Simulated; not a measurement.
# EuSr15S16, LDA +U: a self-consistent calculation at fixed positions

Program: an electronic-structure code (development build), plane waves with its own PAW datasets. The cell is a crystal's, with a point defect. It was generated, and needn't be a real material.

## Input

Lengths are in Å, energies in eV and positions fractional. Keys for the starting density, mixing and convergence are left out.

```yaml
crystal:
  lattice:
    - [-5.97759242, 5.97759242, 5.97759242]
    - [5.97759242, -5.97759242, 5.97759242]
    - [5.97759242, 5.97759242, -5.97759242]
  atoms:
    - { symbol: Eu, position: [0.0, 0.0, 0.0], spin: 7.0 }
    - { symbol: Sr, position: [0.0, 0.25, 0.75] }
    - { symbol: Sr, position: [0.0, 0.5, 0.5] }
    - { symbol: Sr, position: [0.0, 0.75, 0.25] }
    - { symbol: Sr, position: [0.25, 0.0, 0.75] }
    - { symbol: Sr, position: [0.25, 0.25, 0.5] }
    - { symbol: Sr, position: [0.25, 0.5, 0.25] }
    - { symbol: Sr, position: [0.25, 0.75, 0.0] }
    - { symbol: Sr, position: [0.5, 0.0, 0.5] }
    - { symbol: Sr, position: [0.5, 0.25, 0.25] }
    - { symbol: Sr, position: [0.5, 0.5, 0.0] }
    - { symbol: Sr, position: [0.5, 0.75, 0.75] }
    - { symbol: Sr, position: [0.75, 0.0, 0.25] }
    - { symbol: Sr, position: [0.75, 0.25, 0.0] }
    - { symbol: Sr, position: [0.75, 0.5, 0.75] }
    - { symbol: Sr, position: [0.75, 0.75, 0.5] }
    - { symbol: S, position: [0.5, 0.5, 0.5] }
    - { symbol: S, position: [0.5, 0.75, 0.25] }
    - { symbol: S, position: [0.5, 0.0, 0.0] }
    - { symbol: S, position: [0.5, 0.25, 0.75] }
    - { symbol: S, position: [0.75, 0.5, 0.25] }
    - { symbol: S, position: [0.75, 0.75, 0.0] }
    - { symbol: S, position: [0.75, 0.0, 0.75] }
    - { symbol: S, position: [0.75, 0.25, 0.5] }
    - { symbol: S, position: [0.0, 0.5, 0.0] }
    - { symbol: S, position: [0.0, 0.75, 0.75] }
    - { symbol: S, position: [0.0, 0.0, 0.5] }
    - { symbol: S, position: [0.0, 0.25, 0.25] }
    - { symbol: S, position: [0.25, 0.5, 0.75] }
    - { symbol: S, position: [0.25, 0.75, 0.5] }
    - { symbol: S, position: [0.25, 0.0, 0.25] }
    - { symbol: S, position: [0.25, 0.25, 0.0] }
kpoints:
  mp_grid: { grid: [2, 2, 2], shift: [0.0, 0.0, 0.0] }
magnetization:
  spin_polarized: true
scf:
  occupations: { method: fermi_dirac }
hamiltonian:
  pseudopotentials: { kind: paw }
  xc: lda
  hubbard:
    projectors: all-electron-ortho-atomic
    sites: [{ species: Eu, l: f, u_eff: 5.18 }]
basis:
  ecutwfc: 420
```

## Result

- Free energy: -74214.3177 eV per cell, -2319.1974 eV per atom (its zero depends on the PAW datasets)
- Energy extrapolated to zero smearing: -74214.3171 eV per cell
- Valence electrons: 263
- k-points at the start of the run: 3
- Spin: collinear

Electrons near each atom are the smooth valence density's integral over a sphere (radii in Å: Eu 1.40, Sr 1.40, S 1.32). The spheres may overlap, only waves up to 11 Å⁻¹ are summed, and the values aren't ionic charges. The spin moments are the program's own, from other spheres that don't overlap.

| Atom | Electrons | Spin moment, μB |
|---|---|---|
| Eu 1 | 14.85 | 6.86 |
| Sr 2 | 8.06 | 0.00 |
| Sr 3 | 8.06 | 0.00 |
| Sr 4 | 8.06 | 0.00 |
| Sr 5 | 8.06 | 0.00 |
| Sr 6 | 8.06 | 0.00 |
| Sr 7 | 8.06 | 0.00 |
| Sr 8 | 8.06 | 0.00 |
| Sr 9 | 8.06 | 0.00 |
| Sr 10 | 8.06 | 0.00 |
| Sr 11 | 8.06 | 0.00 |
| Sr 12 | 8.06 | 0.00 |
| Sr 13 | 8.06 | 0.00 |
| Sr 14 | 8.06 | 0.00 |
| Sr 15 | 8.06 | 0.00 |
| Sr 16 | 8.06 | 0.00 |
| S 17 | 5.34 | 0.00 |
| S 18 | 5.34 | 0.00 |
| S 19 | 5.34 | 0.00 |
| S 20 | 5.34 | 0.00 |
| S 21 | 5.34 | 0.00 |
| S 22 | 5.34 | -0.01 |
| S 23 | 5.34 | -0.01 |
| S 24 | 5.34 | 0.00 |
| S 25 | 5.34 | 0.00 |
| S 26 | 5.34 | -0.01 |
| S 27 | 5.34 | 0.00 |
| S 28 | 5.34 | -0.01 |
| S 29 | 5.34 | 0.00 |
| S 30 | 5.34 | 0.00 |
| S 31 | 5.34 | -0.01 |
| S 32 | 5.34 | -0.01 |

Eigenvalues of the Hubbard occupation matrices (spin up; spin down):

- Eu 1 4f: 0.99 0.99 0.99 0.99 0.99 0.99 0.99; 0.00 0.00 0.00 0.00 0.00 0.00 0.00

Long-wave Fourier components of the smooth valence density, as its integral over the cell times exp(-iG·r), in electrons:

| h k l | d, Å | Re | Im |
|---|---|---|---|
| 1 0 0 | 8.454 | 6.73 | 0.00 |
| 0 0 1 | 8.454 | 6.73 | 0.00 |
| 0 1 0 | 8.454 | 6.73 | 0.00 |
| 0 1 -1 | 8.454 | 6.73 | 0.00 |
| 1 0 -1 | 8.454 | 6.73 | 0.00 |
| 1 -1 0 | 8.454 | 6.73 | 0.00 |
| 1 1 -1 | 5.978 | 6.46 | 0.00 |
| 1 -1 1 | 5.978 | 6.46 | 0.00 |
| 1 -1 -1 | 5.978 | 6.46 | 0.00 |
| 0 2 -1 | 4.881 | 6.23 | 0.00 |
| 1 0 1 | 4.881 | 6.23 | 0.00 |
| 1 1 0 | 4.881 | 6.23 | 0.00 |
| 0 1 1 | 4.881 | 6.23 | 0.00 |
| 0 1 -2 | 4.881 | 6.23 | 0.00 |

This state isn't known to be the ground state.
